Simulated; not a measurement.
# Bi4O4F3P, PBE: a self-consistent calculation at fixed positions

Program: an electronic-structure code (development build), plane waves with its own PAW datasets. The cell is a crystal's, with a point defect. It was generated, and needn't be a real material.

## Input

Lengths are in Å, energies in eV and positions fractional. Keys for the starting density, mixing and convergence are left out.

```yaml
crystal:
  lattice:
    - [3.803659, 0.063802, -6.403815]
    - [0.018665, 3.841328, -0.027181]
    - [3.755924, -0.026471, 6.37507]
  atoms:
    - { symbol: Bi, position: [0.411147, 0.47947, 0.603679] }
    - { symbol: Bi, position: [0.894343, 0.504629, 0.11747] }
    - { symbol: Bi, position: [0.355638, 0.995638, 0.169695] }
    - { symbol: Bi, position: [0.840527, 0.011259, 0.65576] }
    - { symbol: O, position: [0.011674, 0.020919, 0.013241] }
    - { symbol: O, position: [0.506618, 0.002098, 0.514086] }
    - { symbol: O, position: [0.240844, 0.47259, 0.253039] }
    - { symbol: O, position: [0.754674, 0.509675, 0.74877] }
    - { symbol: F, position: [0.160189, 0.475883, 0.81306] }
    - { symbol: F, position: [0.682067, 0.516789, 0.319492] }
    - { symbol: F, position: [0.077315, 0.983325, 0.430525] }
    - { symbol: P, position: [0.576184, 0.009813, 0.945963] }
kpoints:
  mp_grid: { grid: [3, 5, 3], shift: [0.5, 0.0, 0.0] }
magnetization:
  spin_polarized: false
scf:
  occupations: { method: fermi_dirac }
  lower_state_search: "off"
hamiltonian:
  pseudopotentials: { kind: paw }
  xc: pbe
basis:
  ecutwfc: 420
```

## Result

- Free energy: -55032.7477 eV per cell, -4586.0623 eV per atom (its zero depends on the PAW datasets)
- Energy extrapolated to zero smearing: -55032.6556 eV per cell
- Valence electrons: 110
- k-points at the start of the run: 23
- Spin: not polarised

Electrons near each atom are the smooth valence density's integral over a sphere (radii in Å: Bi 1.40, O 0.95, F 0.96, P 1.39). The spheres may overlap, only waves up to 11 Å⁻¹ are summed, and the values aren't ionic charges.

| Atom | Electrons |
|---|---|
| Bi 1 | 12.74 |
| Bi 2 | 12.62 |
| Bi 3 | 12.67 |
| Bi 4 | 12.68 |
| O 5 | 5.64 |
| O 6 | 5.75 |
| O 7 | 5.68 |
| O 8 | 5.70 |
| F 9 | 6.63 |
| F 10 | 6.64 |
| F 11 | 6.63 |
| P 12 | 4.29 |

Long-wave Fourier components of the smooth valence density, as its integral over the cell times exp(-iG·r), in electrons:

| h k l | d, Å | Re | Im |
|---|---|---|---|
| 1 0 0 | 6.527 | 2.01 | 0.75 |
| 0 0 1 | 6.485 | -4.30 | -2.69 |
| 1 0 -1 | 6.389 | 24.0 | -0.67 |
| 0 1 0 | 3.841 | -3.36 | -2.44 |
| 1 0 1 | 3.780 | 3.42 | -0.18 |
| 2 0 -1 | 3.723 | -1.95 | 1.68 |
| 1 0 -2 | 3.699 | -2.79 | -4.37 |
| 1 1 0 | 3.333 | -0.20 | -2.66 |
| 1 1 -1 | 3.312 | 4.36 | -18.9 |
| 0 1 1 | 3.307 | -1.13 | -2.03 |
| 0 1 -1 | 3.303 | -5.27 | 1.42 |
| 1 -1 0 | 3.288 | 4.08 | -2.62 |
| 1 -1 -1 | 3.272 | 4.57 | -14.9 |
| 2 0 0 | 3.264 | -1.64 | 14.5 |

This state isn't known to be the ground state.
